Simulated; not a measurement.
# Pd3Bi2, r2SCAN: a self-consistent calculation at fixed positions

Program: an electronic-structure code (development build), plane waves with its own PAW datasets. The cell is a known structure type with other elements put in, at an estimated volume. It was generated, and needn't be a real material.

## Input

Lengths are in Å, energies in eV and positions fractional. Keys for the starting density, mixing and convergence are left out.

```yaml
crystal:
  lattice:
    - [0.80047, -1.786961, -3.291181]
    - [0.0, 1.958053, -3.291181]
    - [8.360329, 1.786961, 3.291181]
  atoms:
    - { symbol: Pd, position: [0.0, 0.0, 0.0] }
    - { symbol: Pd, position: [0.792, 0.792, 0.376] }
    - { symbol: Pd, position: [0.208, 0.208, 0.624] }
    - { symbol: Bi, position: [0.399, 0.399, 0.197] }
    - { symbol: Bi, position: [0.601, 0.601, 0.803] }
kpoints:
  mp_grid: { grid: [6, 6, 2], shift: [0.5, 0.5, 0.0] }
magnetization:
  spin_polarized: false
scf:
  occupations: { method: gaussian, width: 0.251 }
  lower_state_search: "off"
hamiltonian:
  pseudopotentials: { kind: paw }
  xc: r2scan
basis:
  ecutwfc: 500
```

## Result

- Free energy: -45779.1829 eV per cell, -9155.8366 eV per atom (its zero depends on the PAW datasets)
- Energy extrapolated to zero smearing: -45779.1388 eV per cell
- Valence electrons: 84
- k-points at the start of the run: 24
- Spin: not polarised

Electrons near each atom are the smooth valence density's integral over a sphere (radii in Å: Pd 1.40, Bi 1.40). The spheres may overlap, only waves up to 11 Å⁻¹ are summed, and the values aren't ionic charges.

| Atom | Electrons |
|---|---|
| Pd 1 | 17.36 |
| Pd 2 | 17.21 |
| Pd 3 | 17.21 |
| Bi 4 | 12.91 |
| Bi 5 | 12.91 |

Long-wave Fourier components of the smooth valence density, as its integral over the cell times exp(-iG·r), in electrons:

| h k l | d, Å | Re | Im |
|---|---|---|---|
| 0 0 1 | 8.890 | 1.75 | 0.00 |
| 0 0 2 | 4.445 | -2.10 | 0.00 |
| 0 1 0 | 3.291 | 5.07 | 0.00 |
| 1 1 -1 | 3.291 | 5.07 | 0.00 |
| 1 0 0 | 3.291 | 5.07 | 0.00 |
| 1 1 0 | 3.219 | -3.95 | 0.00 |
| 0 1 -1 | 3.219 | -3.95 | 0.00 |
| 1 0 -1 | 3.219 | -3.95 | 0.00 |
| 0 1 1 | 2.970 | 10.3 | 0.00 |
| 1 1 -2 | 2.970 | 10.3 | 0.00 |
| 1 0 1 | 2.970 | 10.3 | 0.00 |
| 0 0 3 | 2.963 | 14.8 | 0.00 |
| 0 1 -2 | 2.817 | 47.1 | 0.00 |
| 1 1 1 | 2.817 | 47.1 | 0.00 |

This state isn't known to be the ground state.
